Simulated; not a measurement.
# Na4Tl4Ge2Sr2Ga2, BLYP: a self-consistent calculation at fixed positions

Program: an electronic-structure code (development build), plane waves with its own PAW datasets. The cell is a stack of two films. It was generated, and needn't be a real material.

## Input

Lengths are in Å, energies in eV and positions fractional. Keys for the starting density, mixing and convergence are left out.

```yaml
crystal:
  lattice:
    - [5.126929, -0.008568, -0.01312]
    - [2.570885, -4.437238, -0.004509]
    - [-0.045564, -0.008223, 17.85128]
  atoms:
    - { symbol: Na, position: [0.411943, 0.62556, 0.151808] }
    - { symbol: Na, position: [0.709593, 0.965861, 0.42168] }
    - { symbol: Na, position: [0.12248, 0.283945, 0.107516] }
    - { symbol: Na, position: [0.422456, 0.622748, 0.361724] }
    - { symbol: Tl, position: [0.76113, 0.964407, 0.230364] }
    - { symbol: Tl, position: [0.074572, 0.323776, 0.489375] }
    - { symbol: Tl, position: [0.738318, 0.997266, 0.03248] }
    - { symbol: Tl, position: [0.032751, 0.320341, 0.292524] }
    - { symbol: Ge, position: [0.092849, 0.082827, 0.626704] }
    - { symbol: Ge, position: [0.429853, 0.441905, 0.840538] }
    - { symbol: Sr, position: [0.72032, 0.773577, 0.733667] }
    - { symbol: Sr, position: [0.10422, 0.117948, 0.928278] }
    - { symbol: Ga, position: [0.752353, 0.781156, 0.567921] }
    - { symbol: Ga, position: [0.062626, 0.12798, 0.788126] }
kpoints:
  mp_grid: { grid: [4, 4, 1], shift: [0.5, 0.5, 0.5] }
magnetization:
  spin_polarized: false
scf:
  occupations: { method: fermi_dirac }
  lower_state_search: "off"
hamiltonian:
  pseudopotentials: { kind: paw }
  xc: blyp
basis:
  ecutwfc: 420
```

## Result

- Free energy: -75154.8188 eV per cell, -5368.2013 eV per atom (its zero depends on the PAW datasets)
- Energy extrapolated to zero smearing: -75154.7252 eV per cell
- Valence electrons: 162
- k-points at the start of the run: 8
- Spin: not polarised

Electrons near each atom are the smooth valence density's integral over a sphere (radii in Å: Na 1.40, Tl 1.40, Ge 1.40, Sr 1.40, Ga 1.40). The spheres may overlap, only waves up to 11 Å⁻¹ are summed, and the values aren't ionic charges.

| Atom | Electrons |
|---|---|
| Na 1 | 8.28 |
| Na 2 | 8.36 |
| Na 3 | 8.33 |
| Na 4 | 8.28 |
| Tl 5 | 11.33 |
| Tl 6 | 11.41 |
| Tl 7 | 11.34 |
| Tl 8 | 11.34 |
| Ge 9 | 12.69 |
| Ge 10 | 12.69 |
| Sr 11 | 8.07 |
| Sr 12 | 8.18 |
| Ga 13 | 11.92 |
| Ga 14 | 12.04 |

Long-wave Fourier components of the smooth valence density, as its integral over the cell times exp(-iG·r), in electrons:

| h k l | d, Å | Re | Im |
|---|---|---|---|
| 0 0 1 | 17.851 | -6.64 | 1.10 |
| 0 0 2 | 8.925 | -8.61 | -0.52 |
| 0 0 3 | 5.950 | -13.3 | 0.57 |
| 0 0 4 | 4.463 | -3.94 | -21.2 |
| 1 1 0 | 4.445 | -9.63 | -12.2 |
| 0 1 0 | 4.433 | 20.2 | -15.1 |
| 1 0 0 | 4.432 | 21.5 | 5.03 |
| 1 1 -1 | 4.317 | 5.40 | 4.97 |
| 1 1 1 | 4.309 | 31.7 | 16.2 |
| 1 0 -1 | 4.306 | -17.2 | -15.2 |
| 0 1 1 | 4.303 | 3.65 | -2.39 |
| 0 1 -1 | 4.301 | -4.48 | -18.8 |
| 1 0 1 | 4.296 | -3.24 | -2.01 |
| 1 1 -2 | 3.985 | -9.83 | -6.27 |

This state isn't known to be the ground state.
